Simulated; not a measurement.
# SrAg2, r2SCAN: a self-consistent calculation at fixed positions

Program: an electronic-structure code (development build), plane waves with its own PAW datasets. The cell is a crystal's, with a point defect. It was generated, and needn't be a real material.

## Input

Lengths are in Å, energies in eV and positions fractional. Keys for the starting density, mixing and convergence are left out.

```yaml
crystal:
  lattice:
    - [7.379688, -0.013082, -0.017763]
    - [-0.006541, 3.666772, 0.00958]
    - [-0.008882, 0.00958, 3.671044]
  atoms:
    - { symbol: Sr, position: [0.725961, 0.406022, 0.456159] }
    - { symbol: Ag, position: [0.020944, 0.967869, 0.047072] }
    - { symbol: Ag, position: [0.498175, 0.978675, 0.998592] }
kpoints:
  mp_grid: { grid: [3, 5, 5], shift: [0.0, 0.0, 0.0] }
magnetization:
  spin_polarized: false
scf:
  occupations: { method: tetrahedron }
  lower_state_search: "off"
hamiltonian:
  pseudopotentials: { kind: paw }
  xc: r2scan
basis:
  ecutwfc: 500
```

## Result

- Free energy: -18761.9719 eV per cell, -6253.9906 eV per atom (its zero depends on the PAW datasets)
- Valence electrons: 48
- k-points at the start of the run: 38
- Spin: not polarised

Electrons near each atom are the smooth valence density's integral over a sphere (radii in Å: Sr 1.40, Ag 1.40). The spheres may overlap, only waves up to 11 Å⁻¹ are summed, and the values aren't ionic charges.

| Atom | Electrons |
|---|---|
| Sr 1 | 8.09 |
| Ag 2 | 17.93 |
| Ag 3 | 18.04 |

Long-wave Fourier components of the smooth valence density, as its integral over the cell times exp(-iG·r), in electrons:

| h k l | d, Å | Re | Im |
|---|---|---|---|
| 1 0 0 | 7.380 | -1.38 | 5.85 |
| 2 0 0 | 3.690 | 22.9 | -5.14 |
| 0 0 1 | 3.671 | 22.6 | -5.60 |
| 0 1 0 | 3.667 | 23.6 | 1.64 |
| 1 0 -1 | 3.293 | -0.84 | -2.73 |
| 1 -1 0 | 3.288 | -2.77 | -7.22 |
| 1 0 1 | 3.280 | 0.92 | -10.3 |
| 1 1 0 | 3.279 | 3.52 | -4.58 |
| 2 0 -1 | 2.609 | 26.4 | 0.64 |
| 2 -1 0 | 2.606 | 25.0 | -7.41 |
| 0 1 1 | 2.601 | 24.8 | 3.45 |
| 2 1 0 | 2.596 | 24.8 | 4.04 |
| 2 0 1 | 2.596 | 24.0 | -3.54 |
| 0 1 -1 | 2.587 | 24.6 | 7.94 |

This state isn't known to be the ground state.
